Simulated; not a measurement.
# LuPb2, r2SCAN: a self-consistent calculation at fixed positions

Program: an electronic-structure code (development build), plane waves with its own PAW datasets. The cell matches entry 1522501 of the Crystallography Open Database, at 0.987 times its volume per atom.

## Input

Lengths are in Å, energies in eV and positions fractional. Keys for the starting density, mixing and convergence are left out.

```yaml
crystal:
  lattice:
    - [0.0, 3.689415, 0.0]
    - [3.689415, 0.0, 0.0]
    - [1.844708, 1.844708, -6.530467]
  atoms:
    - { symbol: Lu, position: [0.0, 0.0, 0.0] }
    - { symbol: Pb, position: [0.333, 0.333, 0.334] }
    - { symbol: Pb, position: [0.667, 0.667, 0.666] }
kpoints:
  mp_grid: { grid: [5, 5, 3], shift: [0.0, 0.0, 0.5] }
magnetization:
  spin_polarized: false
scf:
  occupations: { method: cold, width: 0.1005 }
  lower_state_search: "off"
hamiltonian:
  pseudopotentials: { kind: paw }
  xc: r2scan
basis:
  ecutwfc: 500
```

## Result

- Free energy: -38585.8265 eV per cell, -12861.9422 eV per atom (its zero depends on the PAW datasets)
- Energy extrapolated to zero smearing: -38585.8248 eV per cell
- Valence electrons: 53
- k-points at the start of the run: 24
- Spin: not polarised

Electrons near each atom are the smooth valence density's integral over a sphere (radii in Å: Lu 1.40, Pb 1.40). The spheres may overlap, only waves up to 11 Å⁻¹ are summed, and the values aren't ionic charges.

| Atom | Electrons |
|---|---|
| Lu 1 | 22.71 |
| Pb 2 | 12.03 |
| Pb 3 | 12.03 |

Long-wave Fourier components of the smooth valence density, as its integral over the cell times exp(-iG·r), in electrons:

| h k l | d, Å | Re | Im |
|---|---|---|---|
| 0 0 1 | 6.530 | 10.5 | 0.00 |
| 0 1 0 | 3.550 | 9.90 | 0.00 |
| 0 1 1 | 3.550 | 9.89 | 0.00 |
| 1 0 0 | 3.550 | 9.90 | 0.00 |
| 1 0 1 | 3.550 | 9.89 | 0.00 |
| 0 0 2 | 3.265 | 9.97 | 0.00 |
| 0 1 2 | 2.815 | 30.4 | 0.00 |
| 0 1 -1 | 2.815 | 30.4 | 0.00 |
| 1 0 2 | 2.815 | 30.4 | 0.00 |
| 1 0 -1 | 2.815 | 30.4 | 0.00 |
| 1 1 1 | 2.609 | 28.3 | 0.00 |
| 1 -1 0 | 2.609 | 28.3 | 0.00 |
| 1 1 0 | 2.423 | 9.02 | 0.00 |
| 1 1 2 | 2.423 | 9.02 | 0.00 |

This state isn't known to be the ground state.
